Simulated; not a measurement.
# INa2O4F4, PBE: a self-consistent calculation at fixed positions

Program: an electronic-structure code (development build), plane waves with its own PAW datasets. The cell is a crystal's, with a point defect. It was generated, and needn't be a real material.

## Input

Lengths are in Å, energies in eV and positions fractional. Keys for the starting density, mixing and convergence are left out.

```yaml
crystal:
  lattice:
    - [3.556575, 3.736596, 0.050087]
    - [3.464833, -3.649204, 0.101161]
    - [-0.160452, 0.051613, -7.359278]
  atoms:
    - { symbol: I, position: [0.534999, 0.460472, 0.752179] }
    - { symbol: Na, position: [0.999325, 0.989818, 0.992621] }
    - { symbol: Na, position: [0.996117, 0.996815, 0.49761] }
    - { symbol: O, position: [0.691466, 0.319075, 0.93546] }
    - { symbol: O, position: [0.322092, 0.700652, 0.442037] }
    - { symbol: O, position: [0.305777, 0.689978, 0.060677] }
    - { symbol: O, position: [0.693038, 0.308061, 0.566145] }
    - { symbol: F, position: [0.251469, 0.175424, 0.753276] }
    - { symbol: F, position: [0.753726, 0.833612, 0.247971] }
    - { symbol: F, position: [0.179079, 0.242748, 0.250518] }
    - { symbol: F, position: [0.824152, 0.752284, 0.754765] }
kpoints:
  mp_grid: { grid: [4, 4, 3], shift: [0.5, 0.5, 0.5] }
magnetization:
  spin_polarized: false
scf:
  occupations: { method: fermi_dirac, width: 0.067 }
  lower_state_search: "off"
hamiltonian:
  pseudopotentials: { kind: paw }
  xc: pbe
basis:
  ecutwfc: 420
```

## Result

- Free energy: -15972.7128 eV per cell, -1452.0648 eV per atom (its zero depends on the PAW datasets)
- Energy extrapolated to zero smearing: -15972.5311 eV per cell
- Valence electrons: 87
- k-points at the start of the run: 24
- Spin: not polarised

Electrons near each atom are the smooth valence density's integral over a sphere (radii in Å: I 1.40, Na 1.40, O 0.95, F 0.96). The spheres may overlap, only waves up to 11 Å⁻¹ are summed, and the values aren't ionic charges.

| Atom | Electrons |
|---|---|
| I 1 | 16.02 |
| Na 2 | 8.35 |
| Na 3 | 8.33 |
| O 4 | 5.70 |
| O 5 | 5.11 |
| O 6 | 5.11 |
| O 7 | 5.67 |
| F 8 | 6.71 |
| F 9 | 6.45 |
| F 10 | 6.44 |
| F 11 | 6.71 |

Long-wave Fourier components of the smooth valence density, as its integral over the cell times exp(-iG·r), in electrons:

| h k l | d, Å | Re | Im |
|---|---|---|---|
| 0 0 1 | 7.354 | 0.59 | 15.4 |
| 1 0 0 | 5.151 | 0.21 | 3.60 |
| 0 1 0 | 5.022 | 1.32 | -2.86 |
| 1 0 -1 | 4.263 | 9.02 | 11.7 |
| 0 1 -1 | 4.229 | -9.44 | 12.9 |
| 1 0 1 | 4.176 | -8.31 | -11.9 |
| 0 1 1 | 4.070 | 7.93 | -11.8 |
| 1 -1 0 | 3.692 | 31.5 | -6.13 |
| 0 0 2 | 3.677 | -7.11 | 1.49 |
| 1 1 0 | 3.507 | 23.4 | 0.63 |
| 1 -1 1 | 3.319 | 20.1 | 8.32 |
| 1 -1 -1 | 3.280 | -18.9 | -10.2 |
| 1 1 -1 | 3.221 | 0.03 | -10.1 |
| 1 1 1 | 3.113 | -0.33 | 11.2 |

This state isn't known to be the ground state.
